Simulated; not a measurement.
# Zr2S6Cu2K2, a composed functional: a self-consistent calculation at fixed positions

Program: an electronic-structure code (development build), plane waves with its own PAW datasets. The cell is a known structure type with other elements put in, then strained and with its atoms displaced. It was generated, and needn't be a real material.

## Input

Lengths are in Å, energies in eV and positions fractional. Keys for the starting density, mixing and convergence are left out.

```yaml
crystal:
  lattice:
    - [3.933004, -0.042744, -0.020795]
    - [2.039191, -6.664708, -0.011672]
    - [0.053775, -0.001937, -10.206954]
  atoms:
    - { symbol: Zr, position: [0.032144, 0.99272, 0.514003] }
    - { symbol: Zr, position: [0.107144, 0.979611, 0.98047] }
    - { symbol: S, position: [0.957155, 0.120312, 0.763314] }
    - { symbol: S, position: [0.035705, 0.874802, 0.26936] }
    - { symbol: Cu, position: [0.494303, 0.933094, 0.755747] }
    - { symbol: Cu, position: [0.444831, 0.082028, 0.234596] }
    - { symbol: K, position: [0.706839, 0.547245, 0.262312] }
    - { symbol: K, position: [0.292431, 0.453674, 0.778027] }
    - { symbol: S, position: [0.667688, 0.694654, 0.566895] }
    - { symbol: S, position: [0.365617, 0.243966, 0.078715] }
    - { symbol: S, position: [0.348948, 0.2709, 0.432825] }
    - { symbol: S, position: [0.66188, 0.748186, 0.912079] }
kpoints:
  mp_grid: { grid: [5, 3, 2], shift: [0.0, 0.5, 0.0] }
magnetization:
  spin_polarized: false
scf:
  occupations: { method: fermi_dirac }
  lower_state_search: "off"
hamiltonian:
  pseudopotentials: { kind: paw }
  xc: { exchange: r2scan, correlation: pbe }
basis:
  ecutwfc: 500
```

## Result

- Free energy: -30185.7603 eV per cell, -2515.4800 eV per atom (its zero depends on the PAW datasets)
- Energy extrapolated to zero smearing: -30185.7564 eV per cell
- Valence electrons: 116
- k-points at the start of the run: 16
- Spin: not polarised

Electrons near each atom are the smooth valence density's integral over a sphere (radii in Å: Zr 1.40, S 1.32, Cu 1.40, K 1.40). The spheres may overlap, only waves up to 11 Å⁻¹ are summed, and the values aren't ionic charges.

| Atom | Electrons |
|---|---|
| Zr 1 | 9.60 |
| Zr 2 | 9.94 |
| S 3 | 5.68 |
| S 4 | 5.45 |
| Cu 5 | 19.18 |
| Cu 6 | 19.11 |
| K 7 | 7.87 |
| K 8 | 7.88 |
| S 9 | 5.27 |
| S 10 | 5.73 |
| S 11 | 5.31 |
| S 12 | 5.71 |

Long-wave Fourier components of the smooth valence density, as its integral over the cell times exp(-iG·r), in electrons:

| h k l | d, Å | Re | Im |
|---|---|---|---|
| 0 0 1 | 10.207 | 2.46 | 2.50 |
| 0 1 0 | 6.642 | 41.8 | 0.08 |
| 0 1 1 | 5.568 | -10.2 | 1.33 |
| 0 1 -1 | 5.567 | 17.0 | -3.40 |
| 0 0 2 | 5.103 | -28.3 | 4.27 |
| 0 1 2 | 4.047 | -12.0 | -0.72 |
| 0 1 -2 | 4.046 | -5.56 | 4.21 |
| 1 1 0 | 3.793 | -21.6 | -9.05 |
| 1 0 0 | 3.748 | -22.5 | -11.3 |
| 1 1 1 | 3.567 | 2.45 | 1.75 |
| 1 1 -1 | 3.544 | -9.49 | -3.48 |
| 1 0 1 | 3.530 | -3.48 | -4.09 |
| 1 0 -1 | 3.507 | -4.11 | -5.06 |
| 0 0 3 | 3.402 | -9.34 | 4.16 |

This state isn't known to be the ground state.
